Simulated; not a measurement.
# NaCd4As2, r2SCAN: a self-consistent calculation at fixed positions

Program: an electronic-structure code (development build), plane waves with its own PAW datasets. The cell is a crystal's, with a point defect. It was generated, and needn't be a real material.

## Input

Lengths are in Å, energies in eV and positions fractional. Keys for the starting density, mixing and convergence are left out.

```yaml
crystal:
  lattice:
    - [2.154799, 3.913439, 0.014428]
    - [-2.249099, 3.967884, 0.036259]
    - [-0.025918, -2.550228, 11.815147]
  atoms:
    - { symbol: Na, position: [0.561991, 0.466673, 0.504098] }
    - { symbol: Cd, position: [0.122623, 0.095771, 0.281352] }
    - { symbol: Cd, position: [0.90099, 0.920882, 0.715957] }
    - { symbol: Cd, position: [0.260526, 0.321145, 0.887821] }
    - { symbol: Cd, position: [0.690726, 0.711627, 0.09979] }
    - { symbol: As, position: [0.787412, 0.792063, 0.328922] }
    - { symbol: As, position: [0.995848, 0.96158, 0.994898] }
kpoints:
  mp_grid: { grid: [5, 5, 2], shift: [0.5, 0.5, 0.0] }
magnetization:
  spin_polarized: false
scf:
  occupations: { method: fermi_dirac }
  lower_state_search: "off"
hamiltonian:
  pseudopotentials: { kind: paw }
  xc: r2scan
basis:
  ecutwfc: 500
```

## Result

- Free energy: -44291.1772 eV per cell, -6327.3110 eV per atom (its zero depends on the PAW datasets)
- Energy extrapolated to zero smearing: -44291.1536 eV per cell
- Valence electrons: 119
- k-points at the start of the run: 26
- Spin: not polarised

Electrons near each atom are the smooth valence density's integral over a sphere (radii in Å: Na 1.40, Cd 1.40, As 1.40). The spheres may overlap, only waves up to 11 Å⁻¹ are summed, and the values aren't ionic charges.

| Atom | Electrons |
|---|---|
| Na 1 | 8.13 |
| Cd 2 | 18.75 |
| Cd 3 | 18.60 |
| Cd 4 | 18.62 |
| Cd 5 | 18.66 |
| As 6 | 14.12 |
| As 7 | 14.00 |

Long-wave Fourier components of the smooth valence density, as its integral over the cell times exp(-iG·r), in electrons:

| h k l | d, Å | Re | Im |
|---|---|---|---|
| 0 0 1 | 11.831 | 21.5 | -11.0 |
| 0 0 2 | 5.915 | -10.3 | 11.8 |
| 0 0 3 | 3.944 | 21.5 | 1.55 |
| 1 1 -1 | 3.910 | 20.4 | -11.6 |
| 0 1 0 | 3.867 | 23.3 | 12.3 |
| 1 1 0 | 3.856 | -8.24 | 4.90 |
| 0 1 -1 | 3.782 | -8.41 | 4.40 |
| 1 0 0 | 3.782 | 24.4 | 11.5 |
| 1 0 -1 | 3.721 | -2.10 | -9.53 |
| 1 1 -2 | 3.584 | 17.5 | 9.29 |
| 0 1 1 | 3.577 | 14.8 | -3.10 |
| 1 0 1 | 3.494 | 15.1 | -5.63 |
| 1 1 1 | 3.463 | -45.0 | 11.4 |
| 0 1 -2 | 3.386 | -45.7 | -0.71 |

This state isn't known to be the ground state.
